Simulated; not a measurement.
# AuYbO2, RPBE +U with spin-orbit coupling: a self-consistent calculation at fixed positions

Program: an electronic-structure code (development build), plane waves with its own PAW datasets. The cell is a known structure type with other elements put in, then strained and with its atoms displaced. It was generated, and needn't be a real material.

## Input

Lengths are in Å, energies in eV and positions fractional. Keys for the starting density, mixing and convergence are left out.

```yaml
crystal:
  lattice:
    - [3.45618, 0.00266, -0.002114]
    - [-1.731128, 0.990289, 6.225974]
    - [-1.730394, -2.997229, 0.004429]
  atoms:
    - { symbol: Au, position: [0.988415, 0.001649, 0.997715] }
    - { symbol: Yb, position: [0.992885, 0.477068, 0.44548] }
    - { symbol: O, position: [0.241763, 0.341062, 0.155226] }
    - { symbol: O, position: [0.788394, 0.656931, 0.878128] }
kpoints:
  mp_grid: { grid: [6, 3, 6], shift: [0.0, 0.5, 0.0] }
magnetization:
  noncollinear: true
  spin_orbit: true
scf:
  occupations: { method: methfessel_paxton, width: 0.0708 }
hamiltonian:
  pseudopotentials: { kind: paw_fr }
  xc: rpbe
  hubbard:
    projectors: all-electron-ortho-atomic
    sites: [{ species: Yb, l: f, u: 2.18, j: 0.6 }]
basis:
  ecutwfc: 420
```

## Result

- Free energy: -28163.8075 eV per cell, -7040.9519 eV per atom (its zero depends on the PAW datasets)
- Energy extrapolated to zero smearing: -28163.8069 eV per cell
- Valence electrons: 55
- k-points at the start of the run: 56
- Spin: spinor wavefunctions, with every site's spin moment under 0.01 μB

Electrons near each atom are the smooth valence density's integral over a sphere (radii in Å: Au 1.40, Yb 1.40, O 0.95). The spheres may overlap, only waves up to 11 Å⁻¹ are summed, and the values aren't ionic charges.

| Atom | Electrons |
|---|---|
| Au 1 | 17.70 |
| Yb 2 | 22.42 |
| O 3 | 5.79 |
| O 4 | 5.67 |

Eigenvalues of the Hubbard occupation matrices (spin and orbital together):

- Yb 2 4f: 0.67 0.67 0.97 0.97 0.99 0.99 1.00 1.00 1.00 1.00 1.00 1.00 1.00 1.00

Long-wave Fourier components of the smooth valence density, as its integral over the cell times exp(-iG·r), in electrons:

| h k l | d, Å | Re | Im |
|---|---|---|---|
| 0 1 0 | 6.226 | -10.6 | -3.25 |
| 0 2 0 | 3.113 | 24.6 | 4.43 |
| 0 0 1 | 2.959 | 1.91 | -5.91 |
| 1 0 -1 | 2.957 | 3.55 | 5.48 |
| 1 -1 0 | 2.954 | 1.94 | 1.90 |
| 1 -1 -1 | 2.854 | 25.2 | -5.99 |
| 0 1 -1 | 2.851 | 29.1 | -3.12 |
| 1 0 0 | 2.849 | 28.2 | 1.39 |
| 0 1 1 | 2.524 | 14.9 | 7.65 |
| 1 -2 0 | 2.519 | 16.3 | -1.77 |
| 1 1 -1 | 2.519 | 17.0 | -1.89 |
| 1 -2 -1 | 2.340 | -8.58 | 8.32 |
| 1 1 0 | 2.335 | -11.2 | -1.45 |
| 0 2 -1 | 2.335 | -11.8 | -0.45 |

A later search on this cell and these settings reached a state 124 meV per atom lower, so the state above isn't the ground state.
